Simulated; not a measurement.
# Co8W4, a composed functional: a self-consistent calculation at fixed positions

Program: an electronic-structure code (development build), plane waves with its own PAW datasets. The cell is a known structure type with other elements put in, then strained and with its atoms displaced. It was generated, and needn't be a real material.

## Input

Lengths are in Å, energies in eV and positions fractional. Keys for the starting density, mixing and convergence are left out.

```yaml
crystal:
  lattice:
    - [2.299662, 4.417235, -0.173867]
    - [-2.321325, 4.429743, 0.005471]
    - [-0.290752, -0.157624, 8.069833]
  atoms:
    - { symbol: Co, position: [0.032426, 0.977329, 0.97906] }
    - { symbol: Co, position: [0.961593, 0.013251, 0.472669] }
    - { symbol: Co, position: [0.739994, 0.855286, 0.269469] }
    - { symbol: Co, position: [0.140921, 0.692467, 0.751823] }
    - { symbol: Co, position: [0.362732, 0.819725, 0.258267] }
    - { symbol: Co, position: [0.129834, 0.167052, 0.754989] }
    - { symbol: Co, position: [0.829541, 0.343647, 0.241654] }
    - { symbol: Co, position: [0.698425, 0.188952, 0.743174] }
    - { symbol: W, position: [0.289869, 0.344883, 0.091928] }
    - { symbol: W, position: [0.625335, 0.72552, 0.561756] }
    - { symbol: W, position: [0.376975, 0.286175, 0.453854] }
    - { symbol: W, position: [0.653113, 0.682992, 0.962705] }
kpoints:
  mp_grid: { grid: [5, 5, 3], shift: [0.0, 0.5, 0.5] }
magnetization:
  spin_polarized: false
scf:
  occupations: { method: fermi_dirac, width: 0.0198 }
  lower_state_search: "off"
hamiltonian:
  pseudopotentials: { kind: paw }
  xc: { exchange: r2scan, correlation: pbe }
basis:
  ecutwfc: 500
```

## Result

- Free energy: -82618.2619 eV per cell, -6884.8552 eV per atom (its zero depends on the PAW datasets)
- Energy extrapolated to zero smearing: -82618.2485 eV per cell
- Valence electrons: 192
- k-points at the start of the run: 38
- Spin: not polarised

Electrons near each atom are the smooth valence density's integral over a sphere (radii in Å: Co 1.39, W 1.40). The spheres may overlap, only waves up to 11 Å⁻¹ are summed, and the values aren't ionic charges.

| Atom | Electrons |
|---|---|
| Co 1 | 17.09 |
| Co 2 | 17.09 |
| Co 3 | 17.56 |
| Co 4 | 17.03 |
| Co 5 | 17.49 |
| Co 6 | 17.14 |
| Co 7 | 17.14 |
| Co 8 | 17.28 |
| W 9 | 12.21 |
| W 10 | 12.33 |
| W 11 | 12.48 |
| W 12 | 12.22 |

Long-wave Fourier components of the smooth valence density, as its integral over the cell times exp(-iG·r), in electrons:

| h k l | d, Å | Re | Im |
|---|---|---|---|
| 0 0 1 | 8.048 | -2.81 | -3.32 |
| 1 1 0 | 4.421 | 20.7 | -9.08 |
| 0 1 0 | 4.101 | 29.9 | 1.84 |
| 1 0 0 | 4.077 | 17.2 | 7.24 |
| 0 0 2 | 4.024 | -30.4 | 6.04 |
| 1 1 -1 | 3.940 | 15.1 | -21.4 |
| 1 1 1 | 3.813 | -12.9 | 6.60 |
| 1 0 -1 | 3.767 | -6.29 | -23.8 |
| 0 1 1 | 3.728 | 4.96 | 4.75 |
| 0 1 -1 | 3.584 | -17.9 | 0.79 |
| 1 0 1 | 3.519 | 20.1 | 8.35 |
| 1 1 -2 | 3.035 | -0.19 | -0.34 |
| 1 0 -2 | 2.992 | 3.42 | -11.6 |
| 0 1 2 | 2.945 | 0.21 | 16.3 |

This state isn't known to be the ground state.
